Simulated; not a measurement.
# KCl3, PBE: a self-consistent calculation at fixed positions

Program: an electronic-structure code (development build), plane waves with its own PAW datasets. The system is an isolated atom, molecule or cluster in a periodic box.

## Input

Lengths are in Å, energies in eV and positions fractional. Keys for the starting density, mixing and convergence are left out.

```yaml
crystal:
  lattice:
    - [11.321803, 0.0, 0.0]
    - [0.0, 9.559261, 0.0]
    - [0.0, 0.0, 12.135554]
  atoms:
    - { symbol: K, position: [0.491328495, 0.598331525, 0.488662499] }
    - { symbol: Cl, position: [0.621345888, 0.524257923, 0.683602916] }
    - { symbol: Cl, position: [0.339138018, 0.401668475, 0.451386709] }
    - { symbol: Cl, position: [0.660861982, 0.573060584, 0.316397084] }
kpoints:
  mp_grid: { grid: [1, 1, 1], shift: [0.0, 0.0, 0.0] }
magnetization:
  spin_polarized: false
scf:
  occupations: { method: fermi_dirac, width: 0.013 }
  lower_state_search: "off"
hamiltonian:
  pseudopotentials: { kind: paw }
  xc: pbe
basis:
  ecutwfc: 420
```

## Result

- Free energy: -4776.2264 eV per cell, -1194.0566 eV per atom (its zero depends on the PAW datasets)
- Energy extrapolated to zero smearing: -4776.1972 eV per cell
- Valence electrons: 30
- k-points at the start of the run: 1
- Spin: not polarised

Electrons near each atom are the smooth valence density's integral over a sphere (radii in Å: K 1.40, Cl 1.28). The spheres may overlap, only waves up to 11 Å⁻¹ are summed, and the values aren't ionic charges.

| Atom | Electrons |
|---|---|
| K 1 | 7.90 |
| Cl 2 | 5.96 |
| Cl 3 | 6.01 |
| Cl 4 | 5.96 |

Long-wave Fourier components of the smooth valence density, as its integral over the cell times exp(-iG·r), in electrons:

| h k l | d, Å | Re | Im |
|---|---|---|---|
| 0 0 1 | 12.136 | -20.2 | -2.65 |
| 1 0 0 | 11.322 | -20.3 | 4.26 |
| 0 1 0 | 9.559 | -24.5 | 4.67 |
| 1 0 1 | 8.278 | 13.6 | 2.08 |
| 1 0 -1 | 8.278 | 15.2 | 1.16 |
| 0 1 1 | 7.509 | 17.0 | -0.94 |
| 0 1 -1 | 7.509 | 15.2 | -3.90 |
| 1 1 0 | 7.304 | 10.6 | -9.02 |
| 1 -1 0 | 7.304 | 22.5 | 0.25 |
| 1 1 1 | 6.258 | -7.25 | 4.98 |
| 1 1 -1 | 6.258 | -8.11 | 0.06 |
| 1 -1 1 | 6.258 | -14.0 | -6.37 |
| 1 -1 -1 | 6.258 | -16.6 | -1.83 |
| 0 0 2 | 6.068 | 4.17 | 4.49 |

This state isn't known to be the ground state.
